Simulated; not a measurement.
# Si2SrPd2, PBE: a self-consistent calculation at fixed positions

Program: an electronic-structure code (development build), plane waves with its own PAW datasets. The cell is strained, with displaced atoms. It was generated, and needn't be a real material.

## Input

Lengths are in Å, energies in eV and positions fractional. Keys for the starting density, mixing and convergence are left out.

```yaml
crystal:
  lattice:
    - [-0.176992, 4.351083, 0.052004]
    - [4.353734, -0.176992, -0.034423]
    - [2.127809, 2.027464, -4.85732]
  atoms:
    - { symbol: Si, position: [0.404909, 0.343962, 0.253073] }
    - { symbol: Si, position: [0.613053, 0.634355, 0.787696] }
    - { symbol: Sr, position: [0.984788, 0.017705, 0.018133] }
    - { symbol: Pd, position: [0.718344, 0.30034, 0.478115] }
    - { symbol: Pd, position: [0.296253, 0.804, 0.468208] }
kpoints:
  mp_grid: { grid: [5, 5, 4], shift: [0.5, 0.5, 0.5] }
magnetization:
  spin_polarized: false
scf:
  occupations: { method: fermi_dirac }
  lower_state_search: "off"
hamiltonian:
  pseudopotentials: { kind: paw }
  xc: pbe
basis:
  ecutwfc: 420
```

## Result

- Free energy: -18763.8870 eV per cell, -3752.7774 eV per atom (its zero depends on the PAW datasets)
- Energy extrapolated to zero smearing: -18763.8502 eV per cell
- Valence electrons: 54
- k-points at the start of the run: 50
- Spin: not polarised

Electrons near each atom are the smooth valence density's integral over a sphere (radii in Å: Si 1.40, Sr 1.40, Pd 1.40). The spheres may overlap, only waves up to 11 Å⁻¹ are summed, and the values aren't ionic charges.

| Atom | Electrons |
|---|---|
| Si 1 | 4.21 |
| Si 2 | 3.39 |
| Sr 3 | 8.15 |
| Pd 4 | 17.53 |
| Pd 5 | 17.54 |

Long-wave Fourier components of the smooth valence density, as its integral over the cell times exp(-iG·r), in electrons:

| h k l | d, Å | Re | Im |
|---|---|---|---|
| 0 0 1 | 4.865 | -22.1 | -5.98 |
| 1 0 0 | 3.998 | -3.78 | 1.08 |
| 0 1 1 | 3.987 | 3.17 | -1.26 |
| 0 1 0 | 3.944 | 4.04 | -0.95 |
| 1 0 1 | 3.929 | 9.34 | 1.11 |
| 1 -1 0 | 3.202 | -15.5 | -6.01 |
| 1 1 1 | 2.952 | -15.5 | 3.75 |
| 1 -1 -1 | 2.709 | 24.8 | 3.66 |
| 1 -1 1 | 2.641 | 22.0 | 9.37 |
| 1 0 -1 | 2.627 | 9.94 | -0.39 |
| 0 1 2 | 2.617 | 3.10 | -1.36 |
| 0 1 -1 | 2.580 | 3.79 | 0.62 |
| 1 0 2 | 2.569 | 0.85 | -1.80 |
| 1 1 0 | 2.531 | 21.6 | -7.08 |

This state isn't known to be the ground state.
